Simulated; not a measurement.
# B8Tm4, a composed functional: a self-consistent calculation at fixed positions

Program: an electronic-structure code (development build), plane waves with its own PAW datasets. The cell is strained, with displaced atoms. It was generated, and needn't be a real material.

## Input

Lengths are in Å, energies in eV and positions fractional. Keys for the starting density, mixing and convergence are left out.

```yaml
crystal:
  lattice:
    - [3.279379, 5.716164, 0.010562]
    - [-3.287785, 5.721017, 0.002601]
    - [0.004579, 0.004371, 3.769768]
  atoms:
    - { symbol: B, position: [0.175762, 0.164469, 0.5] }
    - { symbol: B, position: [0.162131, 0.670479, 0.511314] }
    - { symbol: B, position: [0.664867, 0.173914, 0.487626] }
    - { symbol: B, position: [0.655982, 0.672255, 0.47812] }
    - { symbol: B, position: [0.319297, 0.333568, 0.51952] }
    - { symbol: B, position: [0.340178, 0.83072, 0.477046] }
    - { symbol: B, position: [0.826626, 0.332699, 0.54589] }
    - { symbol: B, position: [0.840917, 0.849777, 0.539833] }
    - { symbol: Tm, position: [0.007898, 0.982328, 0.003468] }
    - { symbol: Tm, position: [0.984781, 0.509123, 0.000272] }
    - { symbol: Tm, position: [0.509952, 0.999126, 0.992784] }
    - { symbol: Tm, position: [0.508991, 0.512089, 0.01412] }
kpoints:
  mp_grid: { grid: [3, 3, 5], shift: [0.5, 0.0, 0.5] }
magnetization:
  spin_polarized: false
scf:
  occupations: { method: methfessel_paxton, width: 0.1264 }
  lower_state_search: "off"
hamiltonian:
  pseudopotentials: { kind: paw }
  xc: { exchange: { pbe: 0.62, slater: 0.38 }, correlation: lda }
basis:
  ecutwfc: 420
```

## Result

- Free energy: -52747.2814 eV per cell, -4395.6068 eV per atom (its zero depends on the PAW datasets)
- Energy extrapolated to zero smearing: -52747.2998 eV per cell
- Valence electrons: 116
- k-points at the start of the run: 23
- Spin: not polarised

Electrons near each atom are the smooth valence density's integral over a sphere (radii in Å: B 1.15, Tm 1.40). The spheres may overlap, only waves up to 11 Å⁻¹ are summed, and the values aren't ionic charges.

| Atom | Electrons |
|---|---|
| B 1 | 2.93 |
| B 2 | 2.94 |
| B 3 | 2.94 |
| B 4 | 2.94 |
| B 5 | 2.94 |
| B 6 | 3.00 |
| B 7 | 2.91 |
| B 8 | 2.98 |
| Tm 9 | 21.18 |
| Tm 10 | 21.14 |
| Tm 11 | 21.15 |
| Tm 12 | 21.18 |

Long-wave Fourier components of the smooth valence density, as its integral over the cell times exp(-iG·r), in electrons:

| h k l | d, Å | Re | Im |
|---|---|---|---|
| 1 1 0 | 5.719 | 0.07 | -1.01 |
| 0 1 0 | 5.699 | 0.21 | 5.00 |
| 1 0 0 | 5.691 | -0.16 | 3.18 |
| 0 0 1 | 3.770 | 55.9 | -0.47 |
| 1 2 0 | 3.299 | 0.18 | 7.27 |
| 2 1 0 | 3.295 | 0.33 | 0.48 |
| 1 -1 0 | 3.284 | 0.01 | -3.58 |
| 1 1 1 | 3.151 | -1.09 | -3.43 |
| 1 0 1 | 3.148 | -0.20 | 3.94 |
| 0 1 -1 | 3.146 | -0.73 | 2.45 |
| 1 1 -1 | 3.144 | 0.44 | 1.63 |
| 0 1 1 | 3.143 | 0.43 | 5.74 |
| 1 0 -1 | 3.138 | 0.52 | 1.85 |
| 2 2 0 | 2.859 | 55.2 | -2.53 |

This state isn't known to be the ground state.
